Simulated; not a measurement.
# Ta4Te8, a composed functional: a self-consistent calculation at fixed positions

Program: an electronic-structure code (development build), plane waves with its own PAW datasets. The cell is a known structure type with other elements put in, then strained and with its atoms displaced. It was generated, and needn't be a real material.

## Input

Lengths are in Å, energies in eV and positions fractional. Keys for the starting density, mixing and convergence are left out.

```yaml
crystal:
  lattice:
    - [6.515196, -0.012458, -0.001279]
    - [-0.006933, 3.63848, 0.005889]
    - [-0.002864, 0.023701, 14.6204]
  atoms:
    - { symbol: Ta, position: [0.548618, 0.940363, 0.976665] }
    - { symbol: Ta, position: [0.476164, 0.537536, 0.477985] }
    - { symbol: Ta, position: [0.933837, 0.493803, 0.995163] }
    - { symbol: Ta, position: [0.090889, 0.924431, 0.496061] }
    - { symbol: Te, position: [0.285098, 0.483209, 0.10359] }
    - { symbol: Te, position: [0.707792, 0.05161, 0.596269] }
    - { symbol: Te, position: [0.361905, 0.954279, 0.335195] }
    - { symbol: Te, position: [0.640231, 0.485382, 0.846719] }
    - { symbol: Te, position: [0.853362, 0.461611, 0.390235] }
    - { symbol: Te, position: [0.158581, 0.017484, 0.882569] }
    - { symbol: Te, position: [0.783712, 0.004686, 0.149905] }
    - { symbol: Te, position: [0.210274, 0.470379, 0.655176] }
kpoints:
  mp_grid: { grid: [3, 5, 2], shift: [0.0, 0.5, 0.0] }
magnetization:
  spin_polarized: false
scf:
  occupations: { method: fermi_dirac }
  lower_state_search: "off"
hamiltonian:
  pseudopotentials: { kind: paw }
  xc:
    exchange: { pbe: { weight: 1.0, kappa: 0.663, mu: 0.2266 } }
    correlation: pbesol
basis:
  ecutwfc: 420
```

## Result

- Free energy: -95746.0221 eV per cell, -7978.8352 eV per atom (its zero depends on the PAW datasets)
- Energy extrapolated to zero smearing: -95745.8780 eV per cell
- Valence electrons: 180
- k-points at the start of the run: 16
- Spin: not polarised

Electrons near each atom are the smooth valence density's integral over a sphere (radii in Å: Ta 1.40, Te 1.40). The spheres may overlap, only waves up to 11 Å⁻¹ are summed, and the values aren't ionic charges.

| Atom | Electrons |
|---|---|
| Ta 1 | 11.10 |
| Ta 2 | 11.07 |
| Ta 3 | 11.03 |
| Ta 4 | 11.01 |
| Te 5 | 14.09 |
| Te 6 | 14.11 |
| Te 7 | 14.13 |
| Te 8 | 14.25 |
| Te 9 | 14.20 |
| Te 10 | 14.16 |
| Te 11 | 14.03 |
| Te 12 | 14.02 |

Long-wave Fourier components of the smooth valence density, as the integral over the cell of the density times exp(-iG·r), in electrons:

| h k l | d, Å | Re | Im |
|---|---|---|---|
| 0 0 1 | 14.620 | 0.45 | -0.15 |
| 0 0 2 | 7.310 | 35.9 | 7.79 |
| 1 0 0 | 6.515 | -4.25 | -0.34 |
| 1 0 -1 | 5.952 | -2.01 | 2.63 |
| 1 0 1 | 5.950 | 2.41 | 3.58 |
| 0 0 3 | 4.873 | -2.59 | 1.44 |
| 1 0 -2 | 4.865 | 4.39 | 8.34 |
| 1 0 2 | 4.863 | 3.32 | -0.34 |
| 1 0 -3 | 3.903 | 5.16 | -6.99 |
| 1 0 3 | 3.902 | -3.37 | -13.5 |
| 0 0 4 | 3.655 | -40.2 | 1.39 |
| 0 1 0 | 3.638 | -1.70 | -0.48 |
| 0 1 1 | 3.533 | 5.05 | -8.21 |
| 0 1 -1 | 3.528 | -5.17 | 6.14 |

This state isn't known to be the ground state.
